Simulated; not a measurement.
# H3, a composed functional: a self-consistent calculation at fixed positions

Program: an electronic-structure code (development build), plane waves with its own PAW datasets. The cell is a known structure type with other elements put in, at an estimated volume, with no exact symmetry. It was generated, and needn't be a real material.

## Input

Lengths are in Å, energies in eV and positions fractional. Keys for the starting density, mixing and convergence are left out.

```yaml
crystal:
  lattice:
    - [2.60460322, -0.04526473, 0.02201277]
    - [-1.34150152, 2.40283347, 0.02227499]
    - [0.02927882, 0.05111341, 3.62619919]
  atoms:
    - { symbol: H, position: [0.232032, 0.009935, 0.309841] }
    - { symbol: H, position: [0.977203, 0.217359, 0.67923] }
    - { symbol: H, position: [0.714061, 0.733784, 0.008089] }
kpoints:
  mp_grid: { grid: [6, 5, 3], shift: [0, 0, 0] }
magnetization:
  spin_polarized: false
scf:
  occupations: { method: methfessel_paxton, width: 0.2363 }
hamiltonian:
  pseudopotentials: { kind: paw }
  xc:
    exchange: pbe
    correlation: pbe
    exx: { coeff: 0.357, omega: 0.22 }
basis:
  ecutwfc: 420
```

## Result

The hybrid ran on the mesh above. Its free energy and density were then corrected to a 8×7×5 mesh, by adding the change that a PBE run showed between the two meshes.

- Free energy: -42.7270 eV per cell, -14.2423 eV per atom (its zero depends on the PAW datasets)
- Valence electrons: 3
- k-points at the start of the run: 46
- Spin: not polarised

Electrons near each atom are the smooth valence density's integral over a sphere (radii in Å: H 0.66). The spheres may overlap, only waves up to 11 Å⁻¹ are summed, and the values aren't ionic charges.

| Atom | Electrons |
|---|---|
| H 1 | 0.42 |
| H 2 | 0.42 |
| H 3 | 0.42 |

Long-wave Fourier components of the smooth valence density, as its integral over the cell times exp(-iG·r), in electrons:

| h k l | d, Å | Re | Im |
|---|---|---|---|
| 0 0 1 | 3.625 | 0.12 | -0.04 |
| 0 1 0 | 2.378 | 0.55 | 0.00 |
| 1 -1 0 | 2.317 | 0.57 | 0.07 |
| 1 0 0 | 2.251 | 0.42 | 0.07 |
| 0 1 1 | 2.015 | 0.12 | 0.25 |
| 0 1 -1 | 1.963 | -0.38 | 0.59 |
| 1 -1 1 | 1.954 | -0.28 | -0.03 |
| 1 -1 -1 | 1.951 | 0.73 | 0.06 |
| 1 0 1 | 1.937 | -0.44 | 0.55 |
| 1 0 -1 | 1.889 | 0.10 | 0.16 |
| 0 0 2 | 1.812 | -0.09 | -0.05 |
| 0 1 2 | 1.462 | -0.22 | 0.30 |
| 1 0 2 | 1.432 | -0.01 | 0.12 |
| 1 -1 2 | 1.429 | 0.29 | 0.02 |

This state isn't known to be the ground state.
